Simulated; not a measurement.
# Rh2C2B6, HSE06: a self-consistent calculation at fixed positions

Program: an electronic-structure code (development build), plane waves with its own PAW datasets. The cell is a known structure type with other elements put in, at an estimated volume. It was generated, and needn't be a real material.

## Input

Lengths are in Å, energies in eV and positions fractional. Keys for the starting density, mixing and convergence are left out.

```yaml
crystal:
  lattice:
    - [4.67744, 0.0, 0.0]
    - [-2.33872, 4.050783, 0.0]
    - [-2.33872, 1.350258, 4.981687]
  atoms:
    - { symbol: Rh, position: [0.0, 0.0, 0.0] }
    - { symbol: Rh, position: [0.5, 0.5, 0.5] }
    - { symbol: C, position: [0.25, 0.75, 0.75] }
    - { symbol: C, position: [0.75, 0.25, 0.25] }
    - { symbol: B, position: [0.9701, 0.4701, 0.75] }
    - { symbol: B, position: [0.5299, 0.75, 0.75] }
    - { symbol: B, position: [0.25, 0.0299, 0.75] }
    - { symbol: B, position: [0.0299, 0.5299, 0.25] }
    - { symbol: B, position: [0.4701, 0.25, 0.25] }
    - { symbol: B, position: [0.75, 0.9701, 0.25] }
kpoints:
  mp_grid: { grid: [3, 3, 2], shift: [0, 0, 0] }
magnetization:
  spin_polarized: false
scf:
  occupations: { method: cold, width: 0.2033 }
hamiltonian:
  pseudopotentials: { kind: paw }
  xc: hse06
basis:
  ecutwfc: 420
```

## Result

The hybrid ran on the mesh above. Its free energy and density were then corrected to a 5×5×4 mesh, by adding the change that a PBE run showed between the two meshes.

- Free energy: -14234.3430 eV per cell, -1423.4343 eV per atom (its zero depends on the PAW datasets)
- Valence electrons: 60
- k-points at the start of the run: 8
- Spin: not polarised

Electrons near each atom are the smooth valence density's integral over a sphere (radii in Å: Rh 1.40, C 1.06, B 1.15). The spheres may overlap, only waves up to 11 Å⁻¹ are summed, and the values aren't ionic charges.

| Atom | Electrons |
|---|---|
| Rh 1 | 16.96 |
| Rh 2 | 16.96 |
| C 3 | 5.20 |
| C 4 | 5.20 |
| B 5 | 3.53 |
| B 6 | 3.53 |
| B 7 | 3.53 |
| B 8 | 3.53 |
| B 9 | 3.53 |
| B 10 | 3.53 |

Long-wave Fourier components of the smooth valence density, as its integral over the cell times exp(-iG·r), in electrons:

| h k l | d, Å | Re | Im |
|---|---|---|---|
| 0 1 1 | 3.561 | 16.6 | 0.00 |
| 1 0 -1 | 3.561 | 16.6 | 0.00 |
| 1 -1 0 | 3.561 | 16.5 | 0.00 |
| 0 1 -1 | 2.746 | 25.9 | 0.00 |
| 1 0 1 | 2.746 | 25.9 | 0.00 |
| 1 -1 -2 | 2.746 | 25.9 | 0.00 |
| 0 0 2 | 2.491 | 7.99 | 0.00 |
| 1 1 0 | 2.339 | 18.5 | 0.00 |
| 1 -2 -1 | 2.339 | 18.5 | 0.00 |
| 2 -1 -1 | 2.339 | 18.5 | 0.00 |
| 1 1 1 | 2.117 | 2.72 | 0.00 |
| 1 1 -1 | 2.117 | -2.72 | 0.00 |
| 1 -2 0 | 2.117 | 2.72 | 0.00 |
| 1 -2 -2 | 2.117 | -2.71 | 0.00 |

This state isn't known to be the ground state.
